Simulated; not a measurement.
# AlCu2Se4Cd, revPBE: a self-consistent calculation at fixed positions

Program: an electronic-structure code (development build), plane waves with its own PAW datasets. The cell is a known structure type with other elements put in, at an estimated volume. It was generated, and needn't be a real material.

## Input

Lengths are in Å, energies in eV and positions fractional. Keys for the starting density, mixing and convergence are left out.

```yaml
crystal:
  lattice:
    - [0.0, 5.7313, 0.0]
    - [5.7313, 0.0, 0.0]
    - [2.86565, 2.86565, -5.510401]
  atoms:
    - { symbol: Al, position: [0.5, 0.5, 0.0] }
    - { symbol: Cu, position: [0.25, 0.75, 0.5] }
    - { symbol: Cu, position: [0.75, 0.25, 0.5] }
    - { symbol: Se, position: [0.4042, 0.4042, 0.7326] }
    - { symbol: Se, position: [0.5958, 0.1368, 0.2674] }
    - { symbol: Se, position: [0.8632, 0.8632, 0.7326] }
    - { symbol: Se, position: [0.1368, 0.5958, 0.2674] }
    - { symbol: Cd, position: [0.0, 0.0, 0.0] }
kpoints:
  mp_grid: { grid: [4, 4, 3], shift: [0.0, 0.0, 0.5] }
magnetization:
  spin_polarized: false
scf:
  occupations: { method: fermi_dirac }
  lower_state_search: "off"
hamiltonian:
  pseudopotentials: { kind: paw }
  xc: revpbe
basis:
  ecutwfc: 420
```

## Result

- Free energy: -43955.1116 eV per cell, -5494.3890 eV per atom (its zero depends on the PAW datasets)
- Energy extrapolated to zero smearing: -43955.0378 eV per cell
- Valence electrons: 125
- k-points at the start of the run: 17
- Spin: not polarised

Electrons near each atom are the smooth valence density's integral over a sphere (radii in Å: Al 1.40, Cu 1.40, Se 1.40, Cd 1.40). The spheres may overlap, only waves up to 11 Å⁻¹ are summed, and the values aren't ionic charges.

| Atom | Electrons |
|---|---|
| Al 1 | 2.33 |
| Cu 2 | 18.57 |
| Cu 3 | 18.57 |
| Se 4 | 15.17 |
| Se 5 | 15.17 |
| Se 6 | 15.17 |
| Se 7 | 15.17 |
| Cd 8 | 18.75 |

Long-wave Fourier components of the smooth valence density, as its integral over the cell times exp(-iG·r), in electrons:

| h k l | d, Å | Re | Im |
|---|---|---|---|
| 0 0 1 | 5.510 | -21.6 | 0.00 |
| 0 1 0 | 5.085 | 10.7 | 0.00 |
| 0 1 1 | 5.085 | 10.7 | 0.00 |
| 1 0 0 | 5.085 | 10.7 | 0.00 |
| 1 0 1 | 5.085 | 10.7 | 0.00 |
| 1 1 1 | 4.053 | -14.7 | 0.00 |
| 1 -1 0 | 4.053 | -14.7 | 0.00 |
| 1 1 0 | 3.265 | 44.9 | 44.9 |
| 1 1 2 | 3.265 | 44.9 | -44.9 |
| 1 -1 1 | 3.265 | 44.9 | 44.9 |
| 1 -1 -1 | 3.265 | 44.9 | -44.9 |
| 0 1 2 | 3.093 | 17.9 | 0.00 |
| 0 1 -1 | 3.093 | 17.9 | 0.00 |
| 1 0 2 | 3.093 | 17.9 | 0.00 |

This state isn't known to be the ground state.
